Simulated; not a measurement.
# NiNLiSeBi2O2, r2SCAN: a self-consistent calculation at fixed positions

Program: an electronic-structure code (development build), plane waves with its own PAW datasets. The cell is a stack of two films. It was generated, and needn't be a real material.

## Input

Lengths are in Å, energies in eV and positions fractional. Keys for the starting density, mixing and convergence are left out.

```yaml
crystal:
  lattice:
    - [4.022862, -0.004001, -0.009357]
    - [0.003887, -3.753504, 0.066018]
    - [-0.024729, -0.179592, 10.202214]
  atoms:
    - { symbol: Ni, position: [0.762539, 0.544031, 0.255675] }
    - { symbol: "N", position: [0.766296, 0.059595, 0.256166] }
    - { symbol: Li, position: [0.743471, 0.043083, 0.047135] }
    - { symbol: Se, position: [0.905392, 0.197285, 0.659485] }
    - { symbol: Bi, position: [0.373207, 0.731709, 0.841831] }
    - { symbol: Bi, position: [0.429424, 0.73123, 0.463091] }
    - { symbol: O, position: [0.916215, 0.696523, 0.661747] }
    - { symbol: O, position: [0.382828, 0.213709, 0.66248] }
kpoints:
  mp_grid: { grid: [5, 5, 2], shift: [0.5, 0.5, 0.5] }
magnetization:
  spin_polarized: true
scf:
  occupations: { method: cold, width: 0.1029 }
hamiltonian:
  pseudopotentials: { kind: paw }
  xc: r2scan
total_charge: 1
basis:
  ecutwfc: 500
```

## Result

- Free energy: -37872.9013 eV per cell, -4734.1127 eV per atom (its zero depends on the PAW datasets)
- Energy extrapolated to zero smearing: -37872.9042 eV per cell
- Valence electrons: 83
- k-points at the start of the run: 25
- Spin: collinear
- Total spin moment of the cell: about 0.5 μB

Electrons near each atom are the smooth valence density's integral over a sphere (radii in Å: Ni 1.38, N 1.02, Li 1.40, Se 1.40, Bi 1.40, O 0.95). The spheres may overlap, only waves up to 11 Å⁻¹ are summed, and the values aren't ionic charges. The spin moments are the program's own, from other spheres that don't overlap.

| Atom | Electrons | Spin moment, μB |
|---|---|---|
| Ni 1 | 17.82 | 0.22 |
| N 2 | 4.62 | 0.04 |
| Li 3 | 2.52 | 0.00 |
| Se 4 | 15.66 | 0.01 |
| Bi 5 | 12.54 | 0.04 |
| Bi 6 | 12.46 | 0.01 |
| O 7 | 5.75 | -0.01 |
| O 8 | 5.65 | 0.04 |

Long-wave Fourier components of the smooth valence density, as its integral over the cell times exp(-iG·r), in electrons:

| h k l | d, Å | Re | Im |
|---|---|---|---|
| 0 0 1 | 10.197 | -18.5 | 8.20 |
| 0 0 2 | 5.099 | -23.6 | -6.02 |
| 1 0 0 | 4.023 | -3.53 | 16.0 |
| 0 1 0 | 3.752 | -7.41 | 9.29 |
| 1 0 -1 | 3.748 | -20.1 | -5.61 |
| 1 0 1 | 3.736 | 17.8 | 2.13 |
| 0 1 1 | 3.562 | 7.33 | 13.7 |
| 0 1 -1 | 3.482 | -5.55 | -10.4 |
| 0 0 3 | 3.399 | 8.27 | 14.6 |
| 1 0 -2 | 3.166 | -21.5 | -1.42 |
| 1 0 2 | 3.151 | 1.78 | -35.8 |
| 0 1 2 | 3.074 | -11.0 | -0.37 |
| 0 1 -2 | 2.972 | 29.7 | 10.9 |
| 1 1 0 | 2.747 | 8.25 | -19.0 |

This state isn't known to be the ground state.
